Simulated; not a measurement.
# Ru3B2Ce, PBE with spin-orbit coupling: a self-consistent calculation at fixed positions

Program: an electronic-structure code (development build), plane waves with its own PAW datasets. The cell matches entry 1510974 of the Crystallography Open Database, at 1.000 times its volume per atom.

## Input

Lengths are in Å, energies in eV and positions fractional. Keys for the starting density, mixing and convergence are left out.

```yaml
crystal:
  lattice:
    - [5.527, 0.0, 0.0]
    - [-2.7635, 4.78652, 0.0]
    - [0.0, 0.0, 2.991]
  atoms:
    - { symbol: Ru, position: [0.5, 0.0, 0.5], spin: 2, spin_axis: [1.0, 0.0, 0.0] }
    - { symbol: Ru, position: [0.5, 0.5, 0.5], spin: 2, spin_axis: [-0.5, 0.86602, 0.0] }
    - { symbol: Ru, position: [0.0, 0.5, 0.5], spin: 2, spin_axis: [-0.49999, -0.86603, 0.0] }
    - { symbol: B, position: [0.3333, 0.6667, 0.0] }
    - { symbol: B, position: [0.6666, 0.3333, 0.0] }
    - { symbol: Ce, position: [0.0, 0.0, 0.0], spin: 1, spin_axis: [1.0, 1.0e-05, 0.0] }
kpoints:
  mp_grid: { grid: [4, 4, 6], shift: [0.0, 0.0, 0.5] }
magnetization:
  noncollinear: true
  spin_orbit: true
scf:
  occupations: { method: fermi_dirac }
hamiltonian:
  pseudopotentials: { kind: paw_fr }
  xc: pbe
basis:
  ecutwfc: 420
```

## Result

- Free energy: -24537.1395 eV per cell, -4089.5232 eV per atom (its zero depends on the PAW datasets)
- Energy extrapolated to zero smearing: -24537.0513 eV per cell
- Valence electrons: 66
- k-points at the start of the run: 96
- Spin: spinor wavefunctions, with every site's spin moment under 0.01 μB

Electrons near each atom are the smooth valence density's integral over a sphere (radii in Å: Ru 1.40, B 1.15, Ce 1.40). The spheres may overlap, only waves up to 11 Å⁻¹ are summed, and the values aren't ionic charges.

| Atom | Electrons |
|---|---|
| Ru 1 | 15.54 |
| Ru 2 | 15.54 |
| Ru 3 | 15.54 |
| B 4 | 3.19 |
| B 5 | 3.19 |
| Ce 6 | 9.50 |

Long-wave Fourier components of the smooth valence density, as its integral over the cell times exp(-iG·r), in electrons:

| h k l | d, Å | Re | Im |
|---|---|---|---|
| 1 0 0 | 4.787 | -7.19 | 0.00 |
| 1 -1 0 | 4.787 | -7.19 | 0.00 |
| 0 1 0 | 4.787 | -7.18 | 0.00 |
| 0 0 1 | 2.991 | -21.5 | 0.00 |
| 2 -1 0 | 2.764 | -2.78 | 0.00 |
| 1 1 0 | 2.764 | -2.78 | 0.00 |
| 1 -2 0 | 2.764 | -2.78 | 0.00 |
| 1 0 1 | 2.537 | 10.3 | 0.00 |
| 1 0 -1 | 2.537 | 10.3 | 0.00 |
| 1 -1 1 | 2.537 | 10.3 | 0.00 |
| 1 -1 -1 | 2.537 | 10.3 | 0.00 |
| 0 1 1 | 2.537 | 10.3 | 0.00 |
| 0 1 -1 | 2.537 | 10.3 | 0.00 |
| 2 0 0 | 2.393 | 24.3 | 0.00 |

This state isn't known to be the ground state. An open f shell has many self-consistent states, and a run often ends in a higher one.
